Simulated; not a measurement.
# N4Be4Ca2, B3LYP: a self-consistent calculation at fixed positions

Program: an electronic-structure code (development build), plane waves with its own PAW datasets. The cell is strained, with displaced atoms. It was generated, and needn't be a real material.

## Input

Lengths are in Å, energies in eV and positions fractional. Keys for the starting density, mixing and convergence are left out.

```yaml
crystal:
  lattice:
    - [-2.821677, 2.782069, 3.450806]
    - [2.817332, -2.805188, 3.465984]
    - [2.79266, 2.776171, -3.469496]
  atoms:
    - { symbol: "N", position: [0.325854, 0.812364, 0.164346] }
    - { symbol: "N", position: [0.825214, 0.671843, 0.483565] }
    - { symbol: "N", position: [0.642936, 0.166567, 0.839946] }
    - { symbol: "N", position: [0.174732, 0.351137, 0.500242] }
    - { symbol: Be, position: [0.886414, 0.381975, 0.274941] }
    - { symbol: Be, position: [0.382602, 0.130946, 0.508339] }
    - { symbol: Be, position: [0.107934, 0.633897, 0.736381] }
    - { symbol: Be, position: [0.621092, 0.854875, 0.477867] }
    - { symbol: Ca, position: [0.236006, 0.266718, 0.002319] }
    - { symbol: Ca, position: [0.752036, 0.744816, 0.012141] }
kpoints:
  mp_grid: { grid: [3, 3, 3], shift: [0, 0, 0] }
magnetization:
  spin_polarized: false
scf:
  occupations: { method: fermi_dirac }
hamiltonian:
  pseudopotentials: { kind: paw }
  xc: b3lyp
basis:
  ecutwfc: 420
```

## Result

The hybrid ran on the mesh above. Its free energy and density were then corrected to a 4×4×5 mesh, by adding the change that a BLYP run showed between the two meshes.

- Free energy: -5573.8060 eV per cell, -557.3806 eV per atom (its zero depends on the PAW datasets)
- Valence electrons: 48
- k-points at the start of the run: 14
- Spin: not polarised

Electrons near each atom are the smooth valence density's integral over a sphere (radii in Å: N 1.02, Be 1.31, Ca 1.40). The spheres may overlap, only waves up to 11 Å⁻¹ are summed, and the values aren't ionic charges.

| Atom | Electrons |
|---|---|
| N 1 | 5.10 |
| N 2 | 5.20 |
| N 3 | 5.04 |
| N 4 | 5.13 |
| Be 5 | 4.14 |
| Be 6 | 3.71 |
| Be 7 | 3.81 |
| Be 8 | 3.96 |
| Ca 9 | 8.51 |
| Ca 10 | 8.50 |

Long-wave Fourier components of the smooth valence density, as the integral over the cell of the density times exp(-iG·r), in electrons:

| h k l | d, Å | Re | Im |
|---|---|---|---|
| 1 0 -1 | 4.360 | -0.52 | 0.57 |
| 0 1 0 | 4.354 | -1.93 | 0.79 |
| 0 1 -1 | 4.347 | -1.69 | -1.00 |
| 1 0 0 | 4.318 | 0.03 | -0.41 |
| 1 -1 0 | 3.969 | 7.67 | 0.95 |
| 0 0 1 | 3.928 | 7.59 | -1.19 |
| 1 1 -1 | 3.458 | 6.40 | -0.16 |
| 1 -1 -1 | 2.805 | 3.00 | 1.00 |
| 1 -1 1 | 2.779 | 4.16 | -0.20 |
| 0 2 -1 | 2.612 | -13.8 | -1.16 |
| 1 1 -2 | 2.603 | -13.7 | 0.87 |
| 2 0 -1 | 2.602 | -13.2 | -2.70 |
| 1 1 0 | 2.588 | -13.8 | 0.89 |
| 1 -2 0 | 2.365 | -8.34 | -0.96 |

This state isn't known to be the ground state.
